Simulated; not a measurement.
# Sb4Te6, a composed functional: a self-consistent calculation at fixed positions

Program: an electronic-structure code (development build), plane waves with its own PAW datasets. The cell is a known structure type with other elements put in, at an estimated volume. It was generated, and needn't be a real material.

## Input

Lengths are in Å, energies in eV and positions fractional. Keys for the starting density, mixing and convergence are left out.

```yaml
crystal:
  lattice:
    - [0.0, 4.155841, 0.0]
    - [7.421411, -2.077921, 0.0]
    - [0.910969, 0.0, -10.193127]
  atoms:
    - { symbol: Sb, position: [0.2026, 0.4052, 0.8592] }
    - { symbol: Sb, position: [0.7974, 0.5948, 0.1408] }
    - { symbol: Sb, position: [0.6133, 0.2266, 0.5594] }
    - { symbol: Sb, position: [0.3867, 0.7734, 0.4406] }
    - { symbol: Te, position: [0.0289, 0.0578, 0.7132] }
    - { symbol: Te, position: [0.9711, 0.9422, 0.2868] }
    - { symbol: Te, position: [0.7777, 0.5554, 0.661] }
    - { symbol: Te, position: [0.2223, 0.4446, 0.339] }
    - { symbol: Te, position: [0.3744, 0.7488, 0.9645] }
    - { symbol: Te, position: [0.6256, 0.2512, 0.0355] }
kpoints:
  mp_grid: { grid: [3, 2, 1], shift: [0, 0, 0] }
magnetization:
  spin_polarized: false
scf:
  occupations: { method: gaussian, width: 0.1783 }
hamiltonian:
  pseudopotentials: { kind: paw }
  xc:
    exchange: pbe
    correlation: pbe
    exx: { coeff: 0.499, omega: 0.225 }
basis:
  ecutwfc: 420
```

## Result

The hybrid ran on the mesh above. Its free energy and density were then corrected to a 5×3×2 mesh, by adding the change that a PBE run showed between the two meshes.

- Free energy: -67905.6283 eV per cell, -6790.5628 eV per atom (its zero depends on the PAW datasets)
- Valence electrons: 156
- k-points at the start of the run: 4
- Spin: not polarised

Electrons near each atom are the smooth valence density's integral over a sphere (radii in Å: Sb 1.40, Te 1.40). The spheres may overlap, only waves up to 11 Å⁻¹ are summed, and the values aren't ionic charges.

| Atom | Electrons |
|---|---|
| Sb 1 | 12.95 |
| Sb 2 | 12.95 |
| Sb 3 | 12.98 |
| Sb 4 | 12.98 |
| Te 5 | 14.10 |
| Te 6 | 14.10 |
| Te 7 | 14.13 |
| Te 8 | 14.13 |
| Te 9 | 14.11 |
| Te 10 | 14.11 |

Long-wave Fourier components of the smooth valence density, as the integral over the cell of the density times exp(-iG·r), in electrons:

| h k l | d, Å | Re | Im |
|---|---|---|---|
| 0 0 1 | 10.193 | -1.88 | 0.00 |
| 0 1 0 | 7.392 | -18.6 | 0.00 |
| 0 1 1 | 6.255 | 6.55 | 0.00 |
| 0 1 -1 | 5.746 | -24.5 | 0.00 |
| 0 0 2 | 5.097 | 1.79 | 0.00 |
| 0 1 2 | 4.382 | -13.8 | 0.00 |
| 0 1 -2 | 4.032 | 4.99 | 0.00 |
| 1 -1 0 | 4.001 | 0.53 | 0.00 |
| 1 0 0 | 4.001 | 0.53 | 0.00 |
| 1 0 1 | 3.755 | -4.64 | 0.00 |
| 1 -1 -1 | 3.755 | -4.64 | 0.00 |
| 0 2 0 | 3.696 | -0.69 | 0.00 |
| 1 0 -1 | 3.694 | -3.15 | 0.00 |
| 1 -1 1 | 3.694 | -3.15 | 0.00 |

This state isn't known to be the ground state.
